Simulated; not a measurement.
# Te6Ru3, PBE with spin-orbit coupling: a self-consistent calculation at fixed positions

Program: an electronic-structure code (development build), plane waves with its own PAW datasets. The cell is a known structure type with other elements put in, at an estimated volume. It was generated, and needn't be a real material.

## Input

Lengths are in Å, energies in eV and positions fractional. Keys for the starting density, mixing and convergence are left out.

```yaml
crystal:
  lattice:
    - [0.0, 4.055709, 0.0]
    - [10.060226, -2.027854, 0.0]
    - [0.041411, 0.0, -5.392012]
  atoms:
    - { symbol: Te, position: [0.4557, 0.9114, 0.2225] }
    - { symbol: Te, position: [0.5443, 0.0886, 0.7775] }
    - { symbol: Te, position: [0.8788, 0.7576, 0.7139] }
    - { symbol: Te, position: [0.1212, 0.2424, 0.2861] }
    - { symbol: Te, position: [0.7806, 0.5612, 0.2402] }
    - { symbol: Te, position: [0.2194, 0.4388, 0.7598] }
    - { symbol: Ru, position: [0.3405, 0.681, 0.9979] }
    - { symbol: Ru, position: [0.6595, 0.319, 0.0021] }
    - { symbol: Ru, position: [0.0, 0.0, 0.5] }
kpoints:
  mp_grid: { grid: [5, 2, 4], shift: [0.5, 0.0, 0.5] }
magnetization:
  noncollinear: true
  spin_orbit: true
scf:
  occupations: { method: fermi_dirac }
hamiltonian:
  pseudopotentials: { kind: paw_fr }
  xc: pbe
basis:
  ecutwfc: 420
```

## Result

- Free energy: -59538.4616 eV per cell, -6615.3846 eV per atom (its zero depends on the PAW datasets)
- Energy extrapolated to zero smearing: -59538.3478 eV per cell
- Valence electrons: 144
- k-points at the start of the run: 20
- Spin: spinor wavefunctions, with every site's spin moment under 0.01 μB

Electrons near each atom are the smooth valence density's integral over a sphere (radii in Å: Te 1.40, Ru 1.40). The spheres may overlap, only waves up to 11 Å⁻¹ are summed, and the values aren't ionic charges.

| Atom | Electrons |
|---|---|
| Te 1 | 14.14 |
| Te 2 | 14.14 |
| Te 3 | 14.13 |
| Te 4 | 14.13 |
| Te 5 | 14.10 |
| Te 6 | 14.10 |
| Ru 7 | 15.23 |
| Ru 8 | 15.23 |
| Ru 9 | 15.21 |

Long-wave Fourier components of the smooth valence density, as the integral over the cell of the density times exp(-iG·r), in electrons:

| h k l | d, Å | Re | Im |
|---|---|---|---|
| 0 1 0 | 10.060 | 1.51 | 0.00 |
| 0 0 1 | 5.392 | 13.8 | 0.00 |
| 0 2 0 | 5.030 | 0.31 | 0.00 |
| 0 1 1 | 4.768 | -24.1 | 0.00 |
| 0 1 -1 | 4.737 | -19.5 | 0.00 |
| 1 0 0 | 3.976 | -1.96 | 0.00 |
| 1 -1 0 | 3.976 | -1.96 | 0.00 |
| 0 2 1 | 3.692 | -16.3 | 0.00 |
| 0 2 -1 | 3.664 | -20.8 | 0.00 |
| 1 1 0 | 3.470 | -6.72 | 0.00 |
| 1 -2 0 | 3.470 | -6.72 | 0.00 |
| 0 3 0 | 3.353 | 17.9 | 0.00 |
| 1 0 1 | 3.202 | -26.5 | 0.00 |
| 1 -1 -1 | 3.202 | -26.5 | 0.00 |

This state isn't known to be the ground state.
